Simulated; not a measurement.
# NiF6Pt, r2SCAN: a self-consistent calculation at fixed positions

Program: an electronic-structure code (development build), plane waves with its own PAW datasets. The cell is a slab in vacuum. It was generated, and needn't be a real material.

## Input

Lengths are in Å, energies in eV and positions fractional. Keys for the starting density, mixing and convergence are left out.

```yaml
crystal:
  lattice:
    - [5.305781, 0.0, 0.0]
    - [2.229701, -4.32115, 0.0]
    - [0.0, 0.0, 20.35918118]
  atoms:
    - { symbol: Ni, position: [0.45504, 0.436328, 0.43236055] }
    - { symbol: F, position: [0.498138, 0.782154, 0.58249794] }
    - { symbol: F, position: [0.614857, 0.160553, 0.51704639] }
    - { symbol: F, position: [0.648866, 0.626266, 0.46467645] }
    - { symbol: F, position: [0.098364, 0.725337, 0.491909] }
    - { symbol: F, position: [0.045986, 0.343473, 0.56066645] }
    - { symbol: F, position: [0.230846, 0.19254, 0.41750206] }
    - { symbol: Pt, position: [0.818491, 0.746733, 0.53437844] }
kpoints:
  mp_grid: { grid: [4, 4, 1], shift: [0.0, 0.0, 0.0] }
magnetization:
  spin_polarized: true
scf:
  occupations: { method: fermi_dirac }
hamiltonian:
  pseudopotentials: { kind: paw }
  xc: r2scan
efield:
  axis: 3
  dipole_correction: true
basis:
  ecutwfc: 500
```

## Result

- Free energy: -23231.3518 eV per cell, -2903.9190 eV per atom (its zero depends on the PAW datasets)
- Energy extrapolated to zero smearing: -23231.3326 eV per cell
- Valence electrons: 78
- k-points at the start of the run: 10
- Spin: collinear
- Total spin moment of the cell: about 0.0 μB

Electrons near each atom are the smooth valence density's integral over a sphere (radii in Å: Ni 1.38, F 0.96, Pt 1.40). The spheres may overlap, only waves up to 11 Å⁻¹ are summed, and the values aren't ionic charges. The spin moments are the program's own, from other spheres that don't overlap.

| Atom | Electrons | Spin moment, μB |
|---|---|---|
| Ni 1 | 17.24 | 1.55 |
| F 2 | 6.70 | -0.14 |
| F 3 | 6.80 | -0.02 |
| F 4 | 6.84 | -0.12 |
| F 5 | 6.96 | -0.07 |
| F 6 | 6.73 | -0.12 |
| F 7 | 6.65 | 0.01 |
| Pt 8 | 18.40 | -0.65 |

Long-wave Fourier components of the smooth valence density, as its integral over the cell times exp(-iG·r), in electrons:

| h k l | d, Å | Re | Im |
|---|---|---|---|
| 0 0 1 | 20.359 | -72.8 | -2.04 |
| 0 0 2 | 10.180 | 58.6 | 3.33 |
| 0 0 3 | 6.786 | -38.7 | -3.36 |
| 0 0 4 | 5.090 | 17.6 | 1.98 |
| 1 0 0 | 4.715 | -11.9 | 5.59 |
| 1 0 1 | 4.593 | 3.81 | -0.41 |
| 1 0 -1 | 4.593 | 16.8 | -12.5 |
| 1 1 0 | 4.322 | -9.65 | 7.15 |
| 0 1 0 | 4.321 | -16.1 | 7.72 |
| 1 0 2 | 4.278 | 5.64 | -2.64 |
| 1 0 -2 | 4.278 | -17.4 | 20.0 |
| 1 1 1 | 4.228 | 13.0 | -14.4 |
| 1 1 -1 | 4.228 | 4.91 | -1.05 |
| 0 1 1 | 4.227 | 7.49 | -2.91 |

This state isn't known to be the ground state.
